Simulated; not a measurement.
# SiN2H6, PBE: a self-consistent calculation at fixed positions

Program: an electronic-structure code (development build), plane waves with its own PAW datasets. The system is an isolated atom, molecule or cluster in a periodic box.

## Input

Lengths are in Å, energies in eV and positions fractional. Keys for the starting density, mixing and convergence are left out.

```yaml
crystal:
  lattice:
    - [13.326044, 0.0, 0.0]
    - [0.0, 13.326044, 0.0]
    - [0.0, 0.0, 13.326044]
  atoms:
    - { symbol: Si, position: [0.5, 0.5, 0.5] }
    - { symbol: "N", position: [0.607762925, 0.5, 0.57475843] }
    - { symbol: H, position: [0.589699759, 0.5, 0.649138373] }
    - { symbol: H, position: [0.650755215, 0.438157222, 0.561128038] }
    - { symbol: H, position: [0.650755215, 0.561842778, 0.561128038] }
    - { symbol: "N", position: [0.392237075, 0.5, 0.57475843] }
    - { symbol: H, position: [0.410300241, 0.5, 0.649138373] }
    - { symbol: H, position: [0.349244785, 0.561842778, 0.561128038] }
    - { symbol: H, position: [0.349244785, 0.438157222, 0.561128038] }
kpoints:
  mp_grid: { grid: [1, 1, 1], shift: [0.0, 0.0, 0.0] }
magnetization:
  spin_polarized: false
scf:
  occupations: { method: gaussian, width: 0.1272 }
  lower_state_search: "off"
hamiltonian:
  pseudopotentials: { kind: paw }
  xc: pbe
basis:
  ecutwfc: 420
```

## Result

- Free energy: -1495.9224 eV per cell, -166.2136 eV per atom (its zero depends on the PAW datasets)
- Energy extrapolated to zero smearing: -1495.8779 eV per cell
- Valence electrons: 20
- k-points at the start of the run: 1
- Spin: not polarised

Electrons near each atom are the smooth valence density's integral over a sphere (radii in Å: Si 1.40, N 1.02, H 0.66). The spheres may overlap, only waves up to 11 Å⁻¹ are summed, and the values aren't ionic charges.

| Atom | Electrons |
|---|---|
| Si 1 | 4.31 |
| N 2 | 5.63 |
| H 3 | 0.94 |
| H 4 | 0.95 |
| H 5 | 0.95 |
| N 6 | 5.63 |
| H 7 | 0.94 |
| H 8 | 0.95 |
| H 9 | 0.95 |

Long-wave Fourier components of the smooth valence density, as its integral over the cell times exp(-iG·r), in electrons:

| h k l | d, Å | Re | Im |
|---|---|---|---|
| 0 0 1 | 13.326 | -17.2 | 7.05 |
| 0 1 0 | 13.326 | -18.9 | 0.00 |
| 1 0 0 | 13.326 | -15.5 | 0.00 |
| 0 1 1 | 9.423 | 16.3 | -6.79 |
| 0 1 -1 | 9.423 | 16.3 | 6.79 |
| 1 0 1 | 9.423 | 13.4 | -5.18 |
| 1 0 -1 | 9.423 | 13.4 | 5.18 |
| 1 1 0 | 9.423 | 14.7 | 0.00 |
| 1 -1 0 | 9.423 | 14.7 | 0.00 |
| 1 1 1 | 7.694 | -12.6 | 5.00 |
| 1 1 -1 | 7.694 | -12.6 | -5.00 |
| 1 -1 1 | 7.694 | -12.6 | 5.00 |
| 1 -1 -1 | 7.694 | -12.6 | -5.00 |
| 0 0 2 | 6.663 | 10.6 | -11.0 |

This state isn't known to be the ground state.
